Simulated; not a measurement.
# Fe2C2O6, r2SCAN: a self-consistent calculation at fixed positions

Program: an electronic-structure code (development build), plane waves with its own PAW datasets. The cell matches entry 5000036 of the Crystallography Open Database, at 0.986 times its volume per atom.

## Input

Lengths are in Å, energies in eV and positions fractional. Keys for the starting density, mixing and convergence are left out.

```yaml
crystal:
  lattice:
    - [2.33507385, 1.34815725, 5.103089]
    - [-2.33507385, 1.34815725, 5.103089]
    - [0.0, -2.6963145, 5.103089]
  atoms:
    - { symbol: Fe, position: [0.0, 0.0, 0.0] }
    - { symbol: Fe, position: [0.5, 0.5, 0.5] }
    - { symbol: C, position: [0.25, 0.25, 0.25] }
    - { symbol: C, position: [0.75, 0.75, 0.75] }
    - { symbol: O, position: [0.52427, 0.97573, 0.25] }
    - { symbol: O, position: [0.25, 0.52427, 0.97573] }
    - { symbol: O, position: [0.97573, 0.25, 0.52427] }
    - { symbol: O, position: [0.47573, 0.02427, 0.75] }
    - { symbol: O, position: [0.75, 0.47573, 0.02427] }
    - { symbol: O, position: [0.02427, 0.75, 0.47573] }
kpoints:
  mp_grid: { grid: [5, 5, 5], shift: [0.5, 0.5, 0.5] }
magnetization:
  spin_polarized: false
scf:
  occupations: { method: cold, width: 0.0102 }
  lower_state_search: "off"
hamiltonian:
  pseudopotentials: { kind: paw }
  xc: r2scan
basis:
  ecutwfc: 500
```

## Result

- Free energy: -12882.2826 eV per cell, -1288.2283 eV per atom (its zero depends on the PAW datasets)
- Energy extrapolated to zero smearing: -12882.2826 eV per cell
- Valence electrons: 76
- k-points at the start of the run: 19
- Spin: not polarised

Electrons near each atom are the smooth valence density's integral over a sphere (radii in Å: Fe 1.40, C 1.06, O 0.95). The spheres may overlap, only waves up to 11 Å⁻¹ are summed, and the values aren't ionic charges.

| Atom | Electrons |
|---|---|
| Fe 1 | 15.43 |
| Fe 2 | 15.43 |
| C 3 | 6.00 |
| C 4 | 6.00 |
| O 5 | 5.99 |
| O 6 | 5.99 |
| O 7 | 5.99 |
| O 8 | 5.99 |
| O 9 | 5.99 |
| O 10 | 5.99 |

Long-wave Fourier components of the smooth valence density, as its integral over the cell times exp(-iG·r), in electrons:

| h k l | d, Å | Re | Im |
|---|---|---|---|
| 1 0 1 | 3.576 | 13.2 | 0.00 |
| 0 1 1 | 3.576 | 13.2 | 0.00 |
| 1 1 0 | 3.576 | 13.2 | 0.00 |
| 1 1 2 | 2.780 | 31.2 | 0.00 |
| 2 1 1 | 2.780 | 31.2 | 0.00 |
| 1 2 1 | 2.780 | 31.2 | 0.00 |
| 2 2 2 | 2.551 | -6.39 | 0.00 |
| 1 -1 0 | 2.335 | 12.9 | 0.00 |
| 0 1 -1 | 2.335 | 12.9 | 0.00 |
| 1 0 -1 | 2.335 | 12.9 | 0.00 |
| 2 0 1 | 2.123 | -14.9 | 0.00 |
| 0 1 2 | 2.123 | -14.9 | 0.00 |
| 0 2 1 | 2.123 | 14.9 | 0.00 |
| 1 0 2 | 2.123 | 14.9 | 0.00 |

This state isn't known to be the ground state.
